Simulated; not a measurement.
# Br3Y, PBE: a self-consistent calculation at fixed positions

Program: an electronic-structure code (development build), plane waves with its own PAW datasets. The cell is a known structure type with other elements put in, then strained and with its atoms displaced. It was generated, and needn't be a real material.

## Input

Lengths are in Å, energies in eV and positions fractional. Keys for the starting density, mixing and convergence are left out.

```yaml
crystal:
  lattice:
    - [4.991709, -0.004492, -0.012113]
    - [-0.004492, 4.995043, 0.085273]
    - [-0.012113, 0.085273, 5.011845]
  atoms:
    - { symbol: Br, position: [0.000755, 0.477322, 0.481432] }
    - { symbol: Br, position: [0.490059, 0.02964, 0.500592] }
    - { symbol: Br, position: [0.477329, 0.488303, 0.995307] }
    - { symbol: "Y", position: [0.008878, 0.005117, 0.981236] }
kpoints:
  mp_grid: { grid: [4, 4, 4], shift: [0.0, 0.0, 0.0] }
magnetization:
  spin_polarized: false
scf:
  occupations: { method: tetrahedron }
  lower_state_search: "off"
hamiltonian:
  pseudopotentials: { kind: paw }
  xc: pbe
basis:
  ecutwfc: 420
```

## Result

- Free energy: -12201.9435 eV per cell, -3050.4859 eV per atom (its zero depends on the PAW datasets)
- Valence electrons: 32
- k-points at the start of the run: 36
- Spin: not polarised

Electrons near each atom are the smooth valence density's integral over a sphere (radii in Å: Br 1.40, Y 1.40). The spheres may overlap, only waves up to 11 Å⁻¹ are summed, and the values aren't ionic charges.

| Atom | Electrons |
|---|---|
| Br 1 | 6.01 |
| Br 2 | 6.01 |
| Br 3 | 6.01 |
| Y 4 | 8.38 |

Long-wave Fourier components of the smooth valence density, as the integral over the cell of the density times exp(-iG·r), in electrons:

| h k l | d, Å | Re | Im |
|---|---|---|---|
| 0 0 1 | 5.010 | 2.28 | 0.49 |
| 0 1 0 | 4.993 | 2.28 | -2.32 |
| 1 0 0 | 4.992 | 2.35 | -1.55 |
| 0 1 1 | 3.598 | 2.22 | 1.80 |
| 1 0 -1 | 3.545 | 2.22 | -0.80 |
| 1 -1 0 | 3.533 | 2.42 | -0.22 |
| 1 0 1 | 3.527 | 2.34 | -0.52 |
| 1 1 0 | 3.527 | 2.23 | 0.13 |
| 0 1 -1 | 3.478 | 2.26 | -0.36 |
| 1 -1 -1 | 2.925 | 12.9 | -0.63 |
| 1 1 1 | 2.913 | 12.9 | 1.14 |
| 1 1 -1 | 2.856 | 12.5 | -0.77 |
| 1 -1 1 | 2.850 | 12.5 | 1.25 |
| 0 0 2 | 2.505 | 9.54 | 1.50 |

This state isn't known to be the ground state.
